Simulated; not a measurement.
# K2La2Ti2O8, PBE: a self-consistent calculation at fixed positions

Program: an electronic-structure code (development build), plane waves with its own PAW datasets. The cell is a slab in vacuum. It was generated, and needn't be a real material.

## Input

Lengths are in Å, energies in eV and positions fractional. Keys for the starting density, mixing and convergence are left out.

```yaml
crystal:
  lattice:
    - [3.882823, 0.0, 0.0]
    - [-0.051695, 4.056543, 0.0]
    - [0.0, 0.0, 27.08405462]
  atoms:
    - { symbol: K, position: [0.250282, 0.281876, 0.29344121] }
    - { symbol: K, position: [0.759442, 0.705929, 0.70332197] }
    - { symbol: La, position: [0.219876, 0.238338, 0.44699199] }
    - { symbol: La, position: [0.738758, 0.719277, 0.54869729] }
    - { symbol: Ti, position: [0.735769, 0.789139, 0.36398328] }
    - { symbol: Ti, position: [0.255289, 0.204766, 0.63185473] }
    - { symbol: O, position: [0.762083, 0.223742, 0.37846327] }
    - { symbol: O, position: [0.27157, 0.750782, 0.38434115] }
    - { symbol: O, position: [0.224273, 0.777603, 0.61232204] }
    - { symbol: O, position: [0.740202, 0.230805, 0.61852679] }
    - { symbol: O, position: [0.22105, 0.246965, 0.70655879] }
    - { symbol: O, position: [0.770777, 0.769144, 0.29501257] }
    - { symbol: O, position: [0.211503, 0.247435, 0.53035278] }
    - { symbol: O, position: [0.723136, 0.713056, 0.4673196] }
kpoints:
  mp_grid: { grid: [5, 5, 1], shift: [0.0, 0.5, 0.0] }
magnetization:
  spin_polarized: false
scf:
  occupations: { method: fermi_dirac }
hamiltonian:
  pseudopotentials: { kind: paw }
  xc: pbe
basis:
  ecutwfc: 420
```

## Result

- Free energy: -25134.1086 eV per cell, -1795.2935 eV per atom (its zero depends on the PAW datasets)
- Energy extrapolated to zero smearing: -25134.1086 eV per cell
- Valence electrons: 112
- k-points at the start of the run: 13
- Spin: not polarised

Electrons near each atom are the smooth valence density's integral over a sphere (radii in Å: K 1.40, La 1.40, Ti 1.40, O 0.95). The spheres may overlap, only waves up to 11 Å⁻¹ are summed, and the values aren't ionic charges.

| Atom | Electrons |
|---|---|
| K 1 | 7.86 |
| K 2 | 7.87 |
| La 3 | 8.19 |
| La 4 | 8.22 |
| Ti 5 | 11.85 |
| Ti 6 | 11.61 |
| O 7 | 5.71 |
| O 8 | 5.70 |
| O 9 | 5.71 |
| O 10 | 5.70 |
| O 11 | 5.50 |
| O 12 | 5.58 |
| O 13 | 5.60 |
| O 14 | 5.62 |

Long-wave Fourier components of the smooth valence density, as its integral over the cell times exp(-iG·r), in electrons:

| h k l | d, Å | Re | Im |
|---|---|---|---|
| 0 0 1 | 27.084 | -74.2 | -0.75 |
| 0 0 2 | 13.542 | 2.54 | 0.40 |
| 0 0 3 | 9.028 | 32.5 | 0.68 |
| 0 0 4 | 6.771 | -18.1 | -1.30 |
| 0 0 5 | 5.417 | -2.66 | 0.96 |
| 0 0 6 | 4.514 | 1.99 | -0.06 |
| 0 1 0 | 4.056 | 2.95 | -0.26 |
| 0 1 1 | 4.012 | 6.97 | -0.71 |
| 0 1 -1 | 4.012 | -11.8 | 0.45 |
| 0 1 2 | 3.886 | -12.7 | 0.60 |
| 0 1 -2 | 3.886 | 12.5 | 0.57 |
| 1 0 0 | 3.882 | 2.17 | 0.28 |
| 0 0 7 | 3.869 | 2.01 | -0.95 |
| 1 0 1 | 3.843 | 8.15 | 1.43 |

This state isn't known to be the ground state.
